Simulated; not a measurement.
# Se2Lu2F2, r2SCAN: a self-consistent calculation at fixed positions

Program: an electronic-structure code (development build), plane waves with its own PAW datasets. The cell is a known structure type with other elements put in, at an estimated volume. It was generated, and needn't be a real material.

## Input

Lengths are in Å, energies in eV and positions fractional. Keys for the starting density, mixing and convergence are left out.

```yaml
crystal:
  lattice:
    - [4.108434, 0.0, 0.0]
    - [-2.054217, 3.558014, 0.0]
    - [-2.054217, 1.186005, 8.486108]
  atoms:
    - { symbol: Se, position: [0.3911, 0.6089, 0.1733] }
    - { symbol: Se, position: [0.6089, 0.3911, 0.8267] }
    - { symbol: Lu, position: [0.5, 0.5, 0.5] }
    - { symbol: F, position: [0.1673, 0.8327, 0.5019] }
    - { symbol: F, position: [0.8327, 0.1673, 0.4981] }
    - { symbol: Lu, position: [0.0, 0.0, 0.0] }
kpoints:
  mp_grid: { grid: [5, 5, 2], shift: [0.5, 0.5, 0.0] }
magnetization:
  spin_polarized: false
scf:
  occupations: { method: gaussian, width: 0.0655 }
  lower_state_search: "off"
hamiltonian:
  pseudopotentials: { kind: paw }
  xc: r2scan
basis:
  ecutwfc: 500
```

## Result

- Free energy: -42075.7331 eV per cell, -7012.6222 eV per atom (its zero depends on the PAW datasets)
- Energy extrapolated to zero smearing: -42075.7331 eV per cell
- Valence electrons: 96
- k-points at the start of the run: 18
- Spin: not polarised

Electrons near each atom are the smooth valence density's integral over a sphere (radii in Å: Se 1.40, Lu 1.40, F 0.96). The spheres may overlap, only waves up to 11 Å⁻¹ are summed, and the values aren't ionic charges.

| Atom | Electrons |
|---|---|
| Se 1 | 15.24 |
| Se 2 | 15.24 |
| Lu 3 | 22.66 |
| F 4 | 6.76 |
| F 5 | 6.76 |
| Lu 6 | 22.78 |

Long-wave Fourier components of the smooth valence density, as its integral over the cell times exp(-iG·r), in electrons:

| h k l | d, Å | Re | Im |
|---|---|---|---|
| 0 0 1 | 8.486 | 0.47 | 0.00 |
| 0 0 2 | 4.243 | 37.6 | 0.00 |
| 0 1 0 | 3.524 | -12.8 | 0.00 |
| 1 0 0 | 3.524 | -12.8 | 0.00 |
| 1 -1 -1 | 3.524 | -12.8 | 0.00 |
| 0 1 1 | 3.427 | 35.5 | 0.00 |
| 1 0 -1 | 3.427 | 35.5 | 0.00 |
| 1 -1 0 | 3.427 | 35.5 | 0.00 |
| 0 1 -1 | 3.106 | 8.88 | 0.00 |
| 1 0 1 | 3.106 | 8.88 | 0.00 |
| 1 -1 -2 | 3.106 | 8.88 | 0.00 |
| 1 0 -2 | 2.917 | 26.3 | 0.00 |
| 1 -1 1 | 2.917 | 26.3 | 0.00 |
| 0 1 2 | 2.917 | 26.3 | 0.00 |

This state isn't known to be the ground state.
